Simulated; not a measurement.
# Fe2O6Bi2, PBE: a self-consistent calculation at fixed positions

Program: an electronic-structure code (development build), plane waves with its own PAW datasets. The cell matches entry 1531017 of the Crystallography Open Database, at 1.008 times its volume per atom.

## Input

Lengths are in Å, energies in eV and positions fractional. Keys for the starting density, mixing and convergence are left out.

```yaml
crystal:
  lattice:
    - [3.96286216, 0.0, 0.0]
    - [0.02766583, 3.96276189, 0.0]
    - [0.05533166, 0.05495062, 7.92534328]
  atoms:
    - { symbol: Fe, position: [0.5, 0.5, 0.25] }
    - { symbol: Fe, position: [0.5, 0.5, 0.75] }
    - { symbol: O, position: [0.0, 0.5, 0.25] }
    - { symbol: O, position: [0.0, 0.5, 0.75] }
    - { symbol: O, position: [0.5, 0.0, 0.25] }
    - { symbol: O, position: [0.5, 0.0, 0.75] }
    - { symbol: O, position: [0.5, 0.5, 0.0] }
    - { symbol: O, position: [0.5, 0.5, 0.5] }
    - { symbol: Bi, position: [0.0, 0.0, 0.0] }
    - { symbol: Bi, position: [0.0, 0.0, 0.5] }
kpoints:
  mp_grid: { grid: [5, 5, 3], shift: [0.0, 0.0, 0.5] }
magnetization:
  spin_polarized: true
scf:
  occupations: { method: fermi_dirac, width: 0.0373 }
hamiltonian:
  pseudopotentials: { kind: paw }
  xc: pbe
basis:
  ecutwfc: 420
```

## Result

- Free energy: -37153.8888 eV per cell, -3715.3889 eV per atom (its zero depends on the PAW datasets)
- Energy extrapolated to zero smearing: -37153.8793 eV per cell
- Valence electrons: 98
- k-points at the start of the run: 24
- Spin: collinear
- Total spin moment of the cell: about 6.8 μB

Electrons near each atom are the smooth valence density's integral over a sphere (radii in Å: Fe 1.40, O 0.95, Bi 1.40). The spheres may overlap, only waves up to 11 Å⁻¹ are summed, and the values aren't ionic charges. The spin moments are the program's own, from other spheres that don't overlap.

| Atom | Electrons | Spin moment, μB |
|---|---|---|
| Fe 1 | 16.21 | 2.87 |
| Fe 2 | 16.21 | 2.87 |
| O 3 | 5.60 | 0.09 |
| O 4 | 5.60 | 0.09 |
| O 5 | 5.60 | 0.09 |
| O 6 | 5.60 | 0.09 |
| O 7 | 5.60 | 0.10 |
| O 8 | 5.60 | 0.10 |
| Bi 9 | 12.34 | -0.01 |
| Bi 10 | 12.34 | -0.01 |

Long-wave Fourier components of the smooth valence density, as its integral over the cell times exp(-iG·r), in electrons:

| h k l | d, Å | Re | Im |
|---|---|---|---|
| 0 0 2 | 3.963 | -16.1 | 0.00 |
| 0 1 0 | 3.963 | -16.1 | 0.00 |
| 1 0 0 | 3.963 | -16.1 | 0.00 |
| 0 1 2 | 2.812 | 27.6 | 0.00 |
| 1 0 2 | 2.812 | 27.6 | 0.00 |
| 1 1 0 | 2.812 | 27.6 | 0.00 |
| 0 1 -2 | 2.792 | 27.4 | 0.00 |
| 1 0 -2 | 2.792 | 27.4 | 0.00 |
| 1 -1 0 | 2.792 | 27.4 | 0.00 |
| 1 1 2 | 2.304 | 13.7 | 0.00 |
| 1 -1 2 | 2.283 | 13.5 | 0.00 |
| 1 -1 -2 | 2.283 | 13.5 | 0.00 |
| 1 1 -2 | 2.283 | 13.5 | 0.00 |
| 0 0 4 | 1.981 | 43.0 | 0.00 |

This state isn't known to be the ground state.
